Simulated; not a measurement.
# K2SeCl6, a composed functional: a self-consistent calculation at fixed positions

Program: an electronic-structure code (development build), plane waves with its own PAW datasets. The cell is a known structure type with other elements put in, at an estimated volume. It was generated, and needn't be a real material.

## Input

Lengths are in Å, energies in eV and positions fractional. Keys for the starting density, mixing and convergence are left out.

```yaml
crystal:
  lattice:
    - [0.0, 4.981196, 4.981196]
    - [4.981196, 0.0, 4.981196]
    - [4.981196, 4.981196, 0.0]
  atoms:
    - { symbol: K, position: [0.25, 0.25, 0.25] }
    - { symbol: K, position: [0.75, 0.75, 0.75] }
    - { symbol: Se, position: [0.0, 0.0, 0.0] }
    - { symbol: Cl, position: [0.755, 0.245, 0.245] }
    - { symbol: Cl, position: [0.245, 0.755, 0.245] }
    - { symbol: Cl, position: [0.245, 0.755, 0.755] }
    - { symbol: Cl, position: [0.755, 0.245, 0.755] }
    - { symbol: Cl, position: [0.245, 0.245, 0.755] }
    - { symbol: Cl, position: [0.755, 0.755, 0.245] }
kpoints:
  mp_grid: { grid: [3, 3, 3], shift: [0.0, 0.0, 0.0] }
magnetization:
  spin_polarized: false
scf:
  occupations: { method: fermi_dirac, width: 0.0197 }
  lower_state_search: "off"
hamiltonian:
  pseudopotentials: { kind: paw }
  xc: { exchange: { rpbe: 0.81, pbe: 0.19 }, correlation: lyp }
basis:
  ecutwfc: 420
```

## Result

- Free energy: -15071.7022 eV per cell, -1674.6336 eV per atom (its zero depends on the PAW datasets)
- Energy extrapolated to zero smearing: -15071.7022 eV per cell
- Valence electrons: 76
- k-points at the start of the run: 4
- Spin: not polarised

Electrons near each atom are the smooth valence density's integral over a sphere (radii in Å: K 1.40, Se 1.40, Cl 1.28). The spheres may overlap, only waves up to 11 Å⁻¹ are summed, and the values aren't ionic charges.

| Atom | Electrons |
|---|---|
| K 1 | 7.79 |
| K 2 | 7.79 |
| Se 3 | 14.76 |
| Cl 4 | 6.18 |
| Cl 5 | 6.18 |
| Cl 6 | 6.18 |
| Cl 7 | 6.18 |
| Cl 8 | 6.18 |
| Cl 9 | 6.18 |

Long-wave Fourier components of the smooth valence density, as its integral over the cell times exp(-iG·r), in electrons:

| h k l | d, Å | Re | Im |
|---|---|---|---|
| 0 0 1 | 5.752 | 15.0 | 0.00 |
| 0 1 0 | 5.752 | 15.0 | 0.00 |
| 1 0 0 | 5.752 | 15.0 | 0.00 |
| 1 1 1 | 5.752 | 15.0 | 0.00 |
| 0 1 1 | 4.981 | 10.5 | 0.00 |
| 1 0 1 | 4.981 | 10.5 | 0.00 |
| 1 1 0 | 4.981 | 10.5 | 0.00 |
| 0 1 -1 | 3.522 | 14.4 | 0.00 |
| 1 0 -1 | 3.522 | 14.4 | 0.00 |
| 1 1 2 | 3.522 | 14.4 | 0.00 |
| 1 2 1 | 3.522 | 14.4 | 0.00 |
| 1 -1 0 | 3.522 | 14.4 | 0.00 |
| 2 1 1 | 3.522 | 14.4 | 0.00 |
| 0 1 2 | 3.004 | 10.4 | 0.00 |

This state isn't known to be the ground state.
